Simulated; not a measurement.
# CuO6TeBa2, PBE +U: a self-consistent calculation at fixed positions

Program: an electronic-structure code (development build), plane waves with its own PAW datasets. The cell is strained, with displaced atoms. It was generated, and needn't be a real material.

## Input

Lengths are in Å, energies in eV and positions fractional. Keys for the starting density, mixing and convergence are left out.

```yaml
crystal:
  lattice:
    - [-0.02624, 5.851484, -0.052135]
    - [5.443377, -0.02624, 0.054468]
    - [2.666465, 2.952922, -4.365967]
  atoms:
    - { symbol: Cu, position: [0.033696, 0.041372, 0.97987] }
    - { symbol: O, position: [0.251834, 0.277315, 0.996408] }
    - { symbol: O, position: [0.263636, 0.76899, 0.015747] }
    - { symbol: O, position: [0.752589, 0.774994, 0.978985] }
    - { symbol: O, position: [0.732188, 0.237361, 0.0306] }
    - { symbol: Te, position: [0.523493, 0.518875, 0.951785] }
    - { symbol: O, position: [0.304201, 0.274218, 0.43195] }
    - { symbol: O, position: [0.707352, 0.727482, 0.577645] }
    - { symbol: Ba, position: [0.758818, 0.236635, 0.49476] }
    - { symbol: Ba, position: [0.255875, 0.727885, 0.505488] }
kpoints:
  mp_grid: { grid: [4, 4, 4], shift: [0.5, 0.5, 0.5] }
magnetization:
  spin_polarized: true
scf:
  occupations: { method: fermi_dirac, width: 0.0192 }
hamiltonian:
  pseudopotentials: { kind: paw }
  xc: pbe
  hubbard:
    projectors: all-electron-ortho-atomic
    sites: [{ species: Cu, l: d, u: 6.87, j: 0.68 }]
basis:
  ecutwfc: 420
```

## Result

- Free energy: -28907.7713 eV per cell, -2890.7771 eV per atom (its zero depends on the PAW datasets)
- Energy extrapolated to zero smearing: -28907.7713 eV per cell
- Valence electrons: 91
- k-points at the start of the run: 32
- Spin: collinear
- Total spin moment of the cell: about -1.0 μB

Electrons near each atom are the smooth valence density's integral over a sphere (radii in Å: Cu 1.40, O 0.95, Te 1.40, Ba 1.40). The spheres may overlap, only waves up to 11 Å⁻¹ are summed, and the values aren't ionic charges. The spin moments are the program's own, from other spheres that don't overlap.

| Atom | Electrons | Spin moment, μB |
|---|---|---|
| Cu 1 | 18.70 | -0.59 |
| O 2 | 5.80 | -0.05 |
| O 3 | 5.67 | -0.07 |
| O 4 | 5.65 | -0.06 |
| O 5 | 5.67 | -0.08 |
| Te 6 | 15.67 | 0.00 |
| O 7 | 5.61 | -0.10 |
| O 8 | 6.00 | -0.01 |
| Ba 9 | 7.41 | 0.00 |
| Ba 10 | 7.41 | 0.00 |

Eigenvalues of the Hubbard occupation matrices (spin up; spin down):

- Cu 1 3d: 0.43 0.98 1.00 1.00 1.00; 0.99 0.99 1.00 1.00 1.00

Long-wave Fourier components of the smooth valence density, as its integral over the cell times exp(-iG·r), in electrons:

| h k l | d, Å | Re | Im |
|---|---|---|---|
| 1 0 1 | 4.901 | 2.03 | -3.06 |
| 1 0 0 | 4.821 | 0.02 | -1.67 |
| 0 1 0 | 4.660 | 3.16 | -2.86 |
| 0 1 1 | 4.579 | 1.15 | -4.14 |
| 0 0 1 | 4.366 | 27.6 | 5.10 |
| 1 -1 0 | 4.003 | 26.8 | 3.00 |
| 1 1 1 | 3.967 | 25.8 | -6.92 |
| 1 -1 1 | 2.990 | 20.8 | 7.49 |
| 1 1 0 | 2.939 | 19.8 | -6.58 |
| 1 1 2 | 2.933 | 20.6 | -1.30 |
| 2 0 1 | 2.925 | 20.3 | -5.03 |
| 1 -1 -1 | 2.912 | 21.9 | -5.99 |
| 0 2 1 | 2.721 | 18.6 | -0.22 |
| 1 0 2 | 2.625 | 9.71 | -3.60 |

This state isn't known to be the ground state.
